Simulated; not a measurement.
# Bi2O2I2Pd3Tb, PBE: a self-consistent calculation at fixed positions

Program: an electronic-structure code (development build), plane waves with its own PAW datasets. The cell is a stack of two films. It was generated, and needn't be a real material.

## Input

Lengths are in Å, energies in eV and positions fractional. Keys for the starting density, mixing and convergence are left out.

```yaml
crystal:
  lattice:
    - [3.974801, 0.046952, 0.02872]
    - [-0.046952, -3.984938, 0.023922]
    - [0.087521, -0.072899, 12.053524]
  atoms:
    - { symbol: Bi, position: [0.385213, 0.243855, 0.354469] }
    - { symbol: Bi, position: [0.905422, 0.715639, 0.215971] }
    - { symbol: O, position: [0.914718, 0.23399, 0.29476] }
    - { symbol: O, position: [0.396108, 0.750352, 0.288359] }
    - { symbol: I, position: [0.399421, 0.194773, 0.108531] }
    - { symbol: I, position: [0.933955, 0.732711, 0.49695] }
    - { symbol: Pd, position: [0.639995, 0.103068, 0.870975] }
    - { symbol: Pd, position: [0.161834, 0.114419, 0.716185] }
    - { symbol: Pd, position: [0.170592, 0.578095, 0.877301] }
    - { symbol: Tb, position: [0.64673, 0.626013, 0.695678] }
kpoints:
  mp_grid: { grid: [5, 5, 2], shift: [0.5, 0.0, 0.0] }
magnetization:
  spin_polarized: false
scf:
  occupations: { method: fermi_dirac }
  lower_state_search: "off"
hamiltonian:
  pseudopotentials: { kind: paw }
  xc: pbe
basis:
  ecutwfc: 420
```

## Result

- Free energy: -71807.0816 eV per cell, -7180.7082 eV per atom (its zero depends on the PAW datasets)
- Energy extrapolated to zero smearing: -71806.6303 eV per cell
- Valence electrons: 149
- k-points at the start of the run: 26
- Spin: not polarised

Electrons near each atom are the smooth valence density's integral over a sphere (radii in Å: Bi 1.40, O 0.95, I 1.40, Pd 1.40, Tb 1.40). The spheres may overlap, only waves up to 11 Å⁻¹ are summed, and the values aren't ionic charges.

| Atom | Electrons |
|---|---|
| Bi 1 | 13.19 |
| Bi 2 | 13.03 |
| O 3 | 5.88 |
| O 4 | 5.86 |
| I 5 | 15.26 |
| I 6 | 15.29 |
| Pd 7 | 17.28 |
| Pd 8 | 17.41 |
| Pd 9 | 17.23 |
| Tb 10 | 17.13 |

Long-wave Fourier components of the smooth valence density, as its integral over the cell times exp(-iG·r), in electrons:

| h k l | d, Å | Re | Im |
|---|---|---|---|
| 0 0 1 | 12.052 | 2.45 | 12.0 |
| 0 0 2 | 6.026 | -34.1 | 13.8 |
| 0 0 3 | 4.017 | -7.58 | 0.35 |
| 0 1 0 | 3.984 | 1.15 | -0.66 |
| 1 0 0 | 3.974 | -0.88 | -6.02 |
| 0 1 1 | 3.796 | -0.60 | -15.8 |
| 1 0 1 | 3.790 | -15.5 | -6.73 |
| 0 1 -1 | 3.769 | 7.69 | -14.1 |
| 1 0 -1 | 3.757 | -9.80 | -8.88 |
| 0 1 2 | 3.342 | 3.74 | 2.51 |
| 1 0 2 | 3.340 | 8.12 | 2.07 |
| 0 1 -2 | 3.305 | -7.40 | 6.04 |
| 1 0 -2 | 3.295 | -0.63 | 1.61 |
| 0 0 4 | 3.013 | -9.64 | 10.9 |

This state isn't known to be the ground state.
